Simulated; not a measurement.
# P3Ag3Ca3, PBE: a self-consistent calculation at fixed positions

Program: an electronic-structure code (development build), plane waves with its own PAW datasets. The cell is strained, with displaced atoms. It was generated, and needn't be a real material.

## Input

Lengths are in Å, energies in eV and positions fractional. Keys for the starting density, mixing and convergence are left out.

```yaml
crystal:
  lattice:
    - [6.929856, -0.010048, -0.033533]
    - [-3.47363, 6.023234, 0.101151]
    - [-0.019868, 0.05773, 4.170896]
  atoms:
    - { symbol: P, position: [0.393458, 0.688633, 0.050406] }
    - { symbol: P, position: [0.663304, 0.317604, 0.998929] }
    - { symbol: Ag, position: [0.243425, 0.005472, 0.981095] }
    - { symbol: Ag, position: [0.753279, 0.748774, 0.135694] }
    - { symbol: Ag, position: [0.0648, 0.258871, 0.999312] }
    - { symbol: Ca, position: [0.553439, 0.96302, 0.499178] }
    - { symbol: Ca, position: [0.417852, 0.345723, 0.525779] }
    - { symbol: Ca, position: [0.064328, 0.613047, 0.563124] }
    - { symbol: P, position: [0.042544, 0.031287, 0.517379] }
kpoints:
  mp_grid: { grid: [3, 3, 4], shift: [0.5, 0.0, 0.0] }
magnetization:
  spin_polarized: false
scf:
  occupations: { method: fermi_dirac }
  lower_state_search: "off"
hamiltonian:
  pseudopotentials: { kind: paw }
  xc: pbe
basis:
  ecutwfc: 420
```

## Result

- Free energy: -30493.3898 eV per cell, -3388.1544 eV per atom (its zero depends on the PAW datasets)
- Energy extrapolated to zero smearing: -30493.3879 eV per cell
- Valence electrons: 102
- k-points at the start of the run: 19
- Spin: not polarised

Electrons near each atom are the smooth valence density's integral over a sphere (radii in Å: P 1.39, Ag 1.40, Ca 1.40). The spheres may overlap, only waves up to 11 Å⁻¹ are summed, and the values aren't ionic charges.

| Atom | Electrons |
|---|---|
| P 1 | 4.72 |
| P 2 | 4.49 |
| Ag 3 | 18.34 |
| Ag 4 | 18.20 |
| Ag 5 | 18.19 |
| Ca 6 | 8.66 |
| Ca 7 | 8.81 |
| Ca 8 | 8.50 |
| P 9 | 4.77 |

Long-wave Fourier components of the smooth valence density, as the integral over the cell of the density times exp(-iG·r), in electrons:

| h k l | d, Å | Re | Im |
|---|---|---|---|
| 0 1 0 | 6.016 | 13.7 | -0.86 |
| 1 -1 0 | 6.012 | 17.2 | -2.90 |
| 1 0 0 | 5.998 | 7.72 | -11.4 |
| 0 0 1 | 4.170 | 22.6 | -6.31 |
| 1 -2 0 | 3.475 | -7.02 | -7.77 |
| 0 1 1 | 3.473 | 21.1 | -5.08 |
| 1 1 0 | 3.467 | -21.8 | -15.5 |
| 2 -1 0 | 3.465 | -5.50 | 15.2 |
| 1 -1 -1 | 3.462 | 12.4 | 11.7 |
| 1 0 1 | 3.433 | 27.2 | -3.44 |
| 1 0 -1 | 3.415 | 1.08 | -7.66 |
| 1 -1 1 | 3.391 | 18.8 | -10.5 |
| 0 1 -1 | 3.383 | 0.00 | -4.63 |
| 0 2 0 | 3.008 | -9.80 | 2.06 |

This state isn't known to be the ground state.
